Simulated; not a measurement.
# Ir2As4Pd2, r2SCAN +U: a self-consistent calculation at fixed positions

Program: an electronic-structure code (development build), plane waves with its own PAW datasets. The cell is a known structure type with other elements put in, then strained and with its atoms displaced. It was generated, and needn't be a real material.

## Input

Lengths are in Å, energies in eV and positions fractional. Keys for the starting density, mixing and convergence are left out.

```yaml
crystal:
  lattice:
    - [3.631697, 0.002226, -0.001758]
    - [0.002226, 3.625214, -0.001671]
    - [-0.004467, -0.004247, 9.205025]
  atoms:
    - { symbol: Ir, position: [0.245325, 0.222408, 0.232347] }
    - { symbol: Ir, position: [0.769722, 0.771008, 0.763687] }
    - { symbol: As, position: [0.731253, 0.311965, 0.999392] }
    - { symbol: As, position: [0.273483, 0.744878, 0.004042] }
    - { symbol: As, position: [0.768724, 0.790514, 0.332378] }
    - { symbol: As, position: [0.272607, 0.311027, 0.680276] }
    - { symbol: Pd, position: [0.792652, 0.24987, 0.500866] }
    - { symbol: Pd, position: [0.199354, 0.749439, 0.486448] }
kpoints:
  mp_grid: { grid: [5, 5, 2], shift: [0.0, 0.5, 0.0] }
magnetization:
  spin_polarized: false
scf:
  occupations: { method: fermi_dirac }
  lower_state_search: "off"
hamiltonian:
  pseudopotentials: { kind: paw }
  xc: r2scan
  hubbard: { projectors: atomic, sites: [{ species: Pd, l: d, u_eff: 1.45 }] }
basis:
  ecutwfc: 500
```

## Result

- Free energy: -57321.7384 eV per cell, -7165.2173 eV per atom (its zero depends on the PAW datasets)
- Energy extrapolated to zero smearing: -57321.6818 eV per cell
- Valence electrons: 130
- k-points at the start of the run: 26
- Spin: not polarised

Electrons near each atom are the smooth valence density's integral over a sphere (radii in Å: Ir 1.40, As 1.40, Pd 1.40). The spheres may overlap, only waves up to 11 Å⁻¹ are summed, and the values aren't ionic charges.

| Atom | Electrons |
|---|---|
| Ir 1 | 15.97 |
| Ir 2 | 15.94 |
| As 3 | 14.31 |
| As 4 | 14.31 |
| As 5 | 14.93 |
| As 6 | 14.44 |
| Pd 7 | 18.12 |
| Pd 8 | 18.24 |

Eigenvalues of the Hubbard occupation matrices (for one spin):

- Pd 7 4d: 0.95 0.95 0.97 0.97 0.98
- Pd 8 4d: 0.94 0.95 0.97 0.97 0.98

Long-wave Fourier components of the smooth valence density, as its integral over the cell times exp(-iG·r), in electrons:

| h k l | d, Å | Re | Im |
|---|---|---|---|
| 0 0 1 | 9.205 | -15.6 | -1.11 |
| 0 0 2 | 4.603 | 13.5 | 2.29 |
| 1 0 0 | 3.632 | 6.29 | 0.20 |
| 0 1 0 | 3.625 | -2.42 | 1.36 |
| 1 0 -1 | 3.379 | -5.51 | 0.50 |
| 1 0 1 | 3.377 | -14.5 | -2.96 |
| 0 1 -1 | 3.374 | -1.38 | 6.18 |
| 0 1 1 | 3.372 | -5.99 | -6.85 |
| 0 0 3 | 3.068 | 11.0 | -6.12 |
| 1 0 -2 | 2.852 | 20.7 | -1.22 |
| 1 0 2 | 2.850 | -15.2 | 4.37 |
| 0 1 -2 | 2.849 | 14.3 | -3.33 |
| 0 1 2 | 2.847 | -25.8 | 6.00 |
| 1 1 0 | 2.567 | 4.59 | 5.24 |

This state isn't known to be the ground state.
